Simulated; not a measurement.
# Cl8Pa2, a composed functional: a self-consistent calculation at fixed positions

Program: an electronic-structure code (development build), plane waves with its own PAW datasets. The cell matches entry 4031206 of the Crystallography Open Database, at 0.979 times its volume per atom.

## Input

Lengths are in Å, energies in eV and positions fractional. Keys for the starting density, mixing and convergence are left out.

```yaml
crystal:
  lattice:
    - [-4.158759, 4.158759, 3.71394]
    - [4.158759, -4.158759, 3.71394]
    - [4.158759, 4.158759, -3.71394]
  atoms:
    - { symbol: Cl, position: [0.352, 0.795, 0.557] }
    - { symbol: Cl, position: [0.795, 0.738, 0.443] }
    - { symbol: Cl, position: [0.738, 0.795, 0.943] }
    - { symbol: Cl, position: [0.795, 0.352, 0.057] }
    - { symbol: Cl, position: [0.648, 0.205, 0.443] }
    - { symbol: Cl, position: [0.205, 0.648, 0.943] }
    - { symbol: Cl, position: [0.262, 0.205, 0.057] }
    - { symbol: Cl, position: [0.205, 0.262, 0.557] }
    - { symbol: Pa, position: [0.125, 0.875, 0.25] }
    - { symbol: Pa, position: [0.875, 0.125, 0.75] }
kpoints:
  mp_grid: { grid: [2, 2, 2], shift: [0, 0, 0] }
magnetization:
  spin_polarized: false
scf:
  occupations: { method: fermi_dirac }
hamiltonian:
  pseudopotentials: { kind: paw }
  xc: { preset: r2scan0, exx: 0.3 }
basis:
  ecutwfc: 500
```

## Result

The hybrid ran on the mesh above. Its free energy and density were then corrected to a 3×3×3 mesh, by adding the change that an r2SCAN run showed between the two meshes.

- Free energy: -35991.7199 eV per cell, -3599.1720 eV per atom (its zero depends on the PAW datasets)
- Valence electrons: 82
- k-points at the start of the run: 4
- Spin: not polarised

Electrons near each atom are the smooth valence density's integral over a sphere (radii in Å: Cl 1.28, Pa 1.40). The spheres may overlap, only waves up to 11 Å⁻¹ are summed, and the values aren't ionic charges.

| Atom | Electrons |
|---|---|
| Cl 1 | 6.30 |
| Cl 2 | 6.30 |
| Cl 3 | 6.30 |
| Cl 4 | 6.30 |
| Cl 5 | 6.30 |
| Cl 6 | 6.30 |
| Cl 7 | 6.30 |
| Cl 8 | 6.30 |
| Pa 9 | 9.52 |
| Pa 10 | 9.52 |

Long-wave Fourier components of the smooth valence density, as its integral over the cell times exp(-iG·r), in electrons:

| h k l | d, Å | Re | Im |
|---|---|---|---|
| 0 1 0 | 5.540 | 11.5 | 0.00 |
| 0 1 -1 | 5.540 | -11.5 | 0.00 |
| 1 0 0 | 5.540 | 11.5 | 0.00 |
| 1 0 -1 | 5.540 | 11.5 | 0.00 |
| 1 -1 1 | 4.159 | -18.8 | 0.00 |
| 1 -1 -1 | 4.159 | 18.8 | 0.00 |
| 0 1 1 | 3.326 | -1.08 | 0.00 |
| 0 1 -2 | 3.326 | 1.08 | 0.00 |
| 1 0 1 | 3.326 | 1.08 | 0.00 |
| 1 0 -2 | 3.326 | 1.08 | 0.00 |
| 1 -2 0 | 3.326 | 1.08 | 0.00 |
| 1 -2 1 | 3.326 | 1.08 | 0.00 |
| 2 -1 0 | 3.326 | 1.08 | 0.00 |
| 2 -1 -1 | 3.326 | -1.08 | 0.00 |

This state isn't known to be the ground state.
